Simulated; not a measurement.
# Yb2Cs2Se6Zn2, r2SCAN: a self-consistent calculation at fixed positions

Program: an electronic-structure code (development build), plane waves with its own PAW datasets. The cell is strained, with displaced atoms. It was generated, and needn't be a real material.

## Input

Lengths are in Å, energies in eV and positions fractional. Keys for the starting density, mixing and convergence are left out.

```yaml
crystal:
  lattice:
    - [4.233281, -0.004702, -0.005269]
    - [2.125724, -7.934279, 0.016952]
    - [0.013937, 0.026816, -10.908903]
  atoms:
    - { symbol: Yb, position: [0.040584, 0.975402, 0.000636] }
    - { symbol: Yb, position: [0.940327, 0.04023, 0.509555] }
    - { symbol: Cs, position: [0.767304, 0.53392, 0.763514] }
    - { symbol: Cs, position: [0.260945, 0.487491, 0.237749] }
    - { symbol: Se, position: [0.421097, 0.240387, 0.954837] }
    - { symbol: Se, position: [0.651471, 0.774852, 0.458086] }
    - { symbol: Se, position: [0.603588, 0.747435, 0.059642] }
    - { symbol: Se, position: [0.397599, 0.224585, 0.55942] }
    - { symbol: Se, position: [0.042381, 0.894504, 0.744684] }
    - { symbol: Se, position: [0.883755, 0.122429, 0.243169] }
    - { symbol: Zn, position: [0.480643, 0.079044, 0.746623] }
    - { symbol: Zn, position: [0.618318, 0.895148, 0.246461] }
kpoints:
  mp_grid: { grid: [5, 3, 2], shift: [0.5, 0.5, 0.5] }
magnetization:
  spin_polarized: false
scf:
  occupations: { method: fermi_dirac }
  lower_state_search: standard
hamiltonian:
  pseudopotentials: { kind: paw }
  xc: r2scan
basis:
  ecutwfc: 500
```

## Result

- Free energy: -78520.1683 eV per cell, -6543.3474 eV per atom (its zero depends on the PAW datasets)
- Energy extrapolated to zero smearing: -78519.9408 eV per cell
- Valence electrons: 186
- k-points at the start of the run: 15
- Spin: not polarised

Electrons near each atom are the smooth valence density's integral over a sphere (radii in Å: Yb 1.40, Cs 1.40, Se 1.40, Zn 1.40). The spheres may overlap, only waves up to 11 Å⁻¹ are summed, and the values aren't ionic charges.

| Atom | Electrons |
|---|---|
| Yb 1 | 21.92 |
| Yb 2 | 22.07 |
| Cs 3 | 6.71 |
| Cs 4 | 6.69 |
| Se 5 | 15.00 |
| Se 6 | 15.00 |
| Se 7 | 15.17 |
| Se 8 | 15.29 |
| Se 9 | 15.15 |
| Se 10 | 15.08 |
| Zn 11 | 11.28 |
| Zn 12 | 11.27 |

Long-wave Fourier components of the smooth valence density, as its integral over the cell times exp(-iG·r), in electrons:

| h k l | d, Å | Re | Im |
|---|---|---|---|
| 0 0 1 | 10.909 | 1.42 | 1.55 |
| 0 1 0 | 7.932 | 75.8 | -0.84 |
| 0 1 -1 | 6.430 | -13.9 | 3.43 |
| 0 1 1 | 6.400 | 5.23 | 11.2 |
| 0 0 2 | 5.454 | 25.1 | -10.2 |
| 0 1 -2 | 4.505 | 16.1 | 2.02 |
| 0 1 2 | 4.484 | 15.4 | -7.10 |
| 1 1 0 | 4.092 | 7.07 | 13.3 |
| 1 0 0 | 4.088 | 2.13 | 17.2 |
| 0 2 0 | 3.966 | 4.50 | -5.79 |
| 1 1 1 | 3.833 | -4.84 | -6.49 |
| 1 0 1 | 3.833 | 17.1 | -11.3 |
| 1 1 -1 | 3.830 | 16.9 | -6.16 |
| 1 0 -1 | 3.823 | -22.5 | -13.2 |

This state isn't known to be the ground state.
